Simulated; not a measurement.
# AmO2, PBE +U: a self-consistent calculation at fixed positions

Program: an electronic-structure code (development build), plane waves with its own PAW datasets. The cell is a known structure type with other elements put in, at an estimated volume. It was generated, and needn't be a real material.

## Input

Lengths are in Å, energies in eV and positions fractional. Keys for the starting density, mixing and convergence are left out.

```yaml
crystal:
  lattice:
    - [0.0, 2.69066449, 2.69066449]
    - [2.69066449, 0.0, 2.69066449]
    - [2.69066449, 2.69066449, 0.0]
  atoms:
    - { symbol: Am, position: [0.0, 0.0, 0.0], spin: 5.0 }
    - { symbol: O, position: [0.25, 0.25, 0.25] }
    - { symbol: O, position: [0.75, 0.75, 0.75] }
kpoints:
  mp_grid: { grid: [6, 6, 6], shift: [0.0, 0.0, 0.0] }
magnetization:
  spin_polarized: true
scf:
  occupations: { method: gaussian, width: 0.0136 }
hamiltonian:
  pseudopotentials: { kind: paw }
  xc: pbe
  hubbard:
    projectors: all-electron-ortho-atomic
    sites: [{ species: Am, l: f, u_eff: 7.49 }]
basis:
  ecutwfc: 420
```

## Result

- Free energy: -16750.7908 eV per cell, -5583.5969 eV per atom (its zero depends on the PAW datasets)
- Energy extrapolated to zero smearing: -16750.7906 eV per cell
- Valence electrons: 29
- k-points at the start of the run: 16
- Spin: collinear
- Total spin moment of the cell: about 5.0 μB

Electrons near each atom are the smooth valence density's integral over a sphere (radii in Å: Am 1.40, O 0.95). The spheres may overlap, only waves up to 11 Å⁻¹ are summed, and the values aren't ionic charges. The spin moments are the program's own, from other spheres that don't overlap.

| Atom | Electrons | Spin moment, μB |
|---|---|---|
| Am 1 | 14.48 | 5.22 |
| O 2 | 5.68 | -0.40 |
| O 3 | 5.68 | -0.40 |

Eigenvalues of the Hubbard occupation matrices (spin up; spin down):

- Am 1 5f: 0.10 0.94 0.94 0.94 0.99 0.99 0.99; 0.01 0.01 0.01 0.01 0.01 0.01 0.05

Long-wave Fourier components of the smooth valence density, as the integral over the cell of the density times exp(-iG·r), in electrons:

| h k l | d, Å | Re | Im |
|---|---|---|---|
| 0 0 1 | 3.107 | 8.96 | 0.00 |
| 0 1 0 | 3.107 | 8.96 | 0.00 |
| 1 0 0 | 3.107 | 8.96 | 0.00 |
| 1 1 1 | 3.107 | 8.96 | 0.00 |
| 0 1 1 | 2.691 | -0.81 | 0.00 |
| 1 0 1 | 2.691 | -0.81 | 0.00 |
| 1 1 0 | 2.691 | -0.81 | 0.00 |
| 1 2 1 | 1.903 | 9.73 | 0.00 |
| 2 1 1 | 1.903 | 9.73 | 0.00 |
| 0 1 -1 | 1.903 | 9.73 | 0.00 |
| 1 0 -1 | 1.903 | 9.73 | 0.00 |
| 1 1 2 | 1.903 | 9.73 | 0.00 |
| 1 -1 0 | 1.903 | 9.73 | 0.00 |
| 0 1 2 | 1.623 | 2.70 | 0.00 |

This state isn't known to be the ground state. An open f shell has many self-consistent states, and a run often ends in a higher one.
